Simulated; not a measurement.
# Ce2Br2O2, PBE: a self-consistent calculation at fixed positions

Program: an electronic-structure code (development build), plane waves with its own PAW datasets. The cell is a known structure type with other elements put in, at an estimated volume. It was generated, and needn't be a real material.

## Input

Lengths are in Å, energies in eV and positions fractional. Keys for the starting density, mixing and convergence are left out.

```yaml
crystal:
  lattice:
    - [4.06018245, 0.0, 0.0]
    - [0.0, 4.06018245, 0.0]
    - [0.0, 0.0, 7.79408132]
  atoms:
    - { symbol: Ce, position: [0.0, 0.5, 0.1789] }
    - { symbol: Ce, position: [0.5, 0.0, 0.8211] }
    - { symbol: Br, position: [0.0, 0.5, 0.6183] }
    - { symbol: Br, position: [0.5, 0.0, 0.3817] }
    - { symbol: O, position: [0.0, 0.0, 0.0] }
    - { symbol: O, position: [0.5, 0.5, 0.0] }
kpoints:
  mp_grid: { grid: [5, 5, 3], shift: [0.0, 0.0, 0.5] }
magnetization:
  spin_polarized: true
scf:
  occupations: { method: fermi_dirac }
hamiltonian:
  pseudopotentials: { kind: paw }
  xc: pbe
basis:
  ecutwfc: 420
```

## Result

- Free energy: -19863.8892 eV per cell, -3310.6482 eV per atom (its zero depends on the PAW datasets)
- Energy extrapolated to zero smearing: -19863.6921 eV per cell
- Valence electrons: 50
- k-points at the start of the run: 12
- Spin: collinear
- Total spin moment of the cell: about 2.0 μB

Electrons near each atom are the smooth valence density's integral over a sphere (radii in Å: Ce 1.40, Br 1.40, O 0.95). The spheres may overlap, only waves up to 11 Å⁻¹ are summed, and the values aren't ionic charges. The spin moments are the program's own, from other spheres that don't overlap.

| Atom | Electrons | Spin moment, μB |
|---|---|---|
| Ce 1 | 9.26 | 0.92 |
| Ce 2 | 9.26 | 0.92 |
| Br 3 | 6.12 | -0.01 |
| Br 4 | 6.12 | -0.01 |
| O 5 | 5.63 | -0.03 |
| O 6 | 5.63 | -0.03 |

Long-wave Fourier components of the smooth valence density, as its integral over the cell times exp(-iG·r), in electrons:

| h k l | d, Å | Re | Im |
|---|---|---|---|
| 0 0 1 | 7.794 | 11.4 | 0.00 |
| 0 0 2 | 3.897 | 2.96 | 0.00 |
| 0 1 1 | 3.601 | 0.00 | 5.56 |
| 0 1 -1 | 3.601 | 0.00 | -5.56 |
| 1 0 1 | 3.601 | 0.00 | -5.56 |
| 1 0 -1 | 3.601 | 0.00 | 5.56 |
| 1 1 0 | 2.871 | -5.03 | 0.00 |
| 1 -1 0 | 2.871 | -5.03 | 0.00 |
| 0 1 2 | 2.812 | 0.00 | 11.5 |
| 0 1 -2 | 2.812 | 0.00 | -11.5 |
| 1 0 2 | 2.812 | 0.00 | -11.5 |
| 1 0 -2 | 2.812 | 0.00 | 11.5 |
| 1 1 1 | 2.694 | 8.49 | 0.00 |
| 1 1 -1 | 2.694 | 8.49 | 0.00 |

This state isn't known to be the ground state. An open f shell has many self-consistent states, and a run often ends in a higher one.
